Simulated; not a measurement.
# Bi2Te2S, a composed functional: a self-consistent calculation at fixed positions

Program: an electronic-structure code (development build), plane waves with its own PAW datasets. The cell matches entry 9008043 of the Crystallography Open Database, at 0.997 times its volume per atom.

## Input

Lengths are in Å, energies in eV and positions fractional. Keys for the starting density, mixing and convergence are left out.

```yaml
crystal:
  lattice:
    - [10.32020899, 0.0, 0.0]
    - [9.41548732, 4.22556112, 0.0]
    - [9.41548732, 2.01592745, 3.71367675]
  atoms:
    - { symbol: Bi, position: [0.392, 0.392, 0.392] }
    - { symbol: Bi, position: [0.608, 0.608, 0.608] }
    - { symbol: Te, position: [0.788, 0.788, 0.788] }
    - { symbol: Te, position: [0.212, 0.212, 0.212] }
    - { symbol: S, position: [0.0, 0.0, 0.0] }
kpoints:
  mp_grid: { grid: [3, 3, 3], shift: [0, 0, 0] }
magnetization:
  spin_polarized: false
scf:
  occupations: { method: fermi_dirac }
hamiltonian:
  pseudopotentials: { kind: paw }
  xc:
    exchange: pbe
    correlation: pbe
    exx: [{ coeff: 0.295, omega: 0.63 }, { coeff: 0.097 }]
basis:
  ecutwfc: 420
```

## Result

The hybrid ran on the mesh above. Its free energy and density were then corrected to a 5×5×5 mesh, by adding the change that a PBE run showed between the two meshes.

- Free energy: -39672.4816 eV per cell, -7934.4963 eV per atom (its zero depends on the PAW datasets)
- Valence electrons: 68
- k-points at the start of the run: 6
- Spin: not polarised

Electrons near each atom are the smooth valence density's integral over a sphere (radii in Å: Bi 1.40, Te 1.40, S 1.32). The spheres may overlap, only waves up to 11 Å⁻¹ are summed, and the values aren't ionic charges.

| Atom | Electrons |
|---|---|
| Bi 1 | 12.58 |
| Bi 2 | 12.58 |
| Te 3 | 14.01 |
| Te 4 | 14.01 |
| S 5 | 5.20 |

Long-wave Fourier components of the smooth valence density, as its integral over the cell times exp(-iG·r), in electrons:

| h k l | d, Å | Re | Im |
|---|---|---|---|
| 1 1 1 | 10.014 | -1.77 | 0.00 |
| 2 2 2 | 5.007 | -12.7 | 0.00 |
| 1 0 0 | 3.714 | -6.03 | 0.00 |
| 0 1 0 | 3.714 | -6.03 | 0.00 |
| 0 0 1 | 3.714 | -6.03 | 0.00 |
| 0 1 1 | 3.631 | -11.9 | 0.00 |
| 1 0 1 | 3.631 | -11.9 | 0.00 |
| 1 1 0 | 3.631 | -11.9 | 0.00 |
| 2 1 1 | 3.350 | -0.84 | 0.00 |
| 1 1 2 | 3.350 | -0.84 | 0.00 |
| 1 2 1 | 3.350 | -0.84 | 0.00 |
| 3 3 3 | 3.338 | 3.22 | 0.00 |
| 1 2 2 | 3.177 | 37.2 | 0.00 |
| 2 1 2 | 3.177 | 37.2 | 0.00 |

This state isn't known to be the ground state.
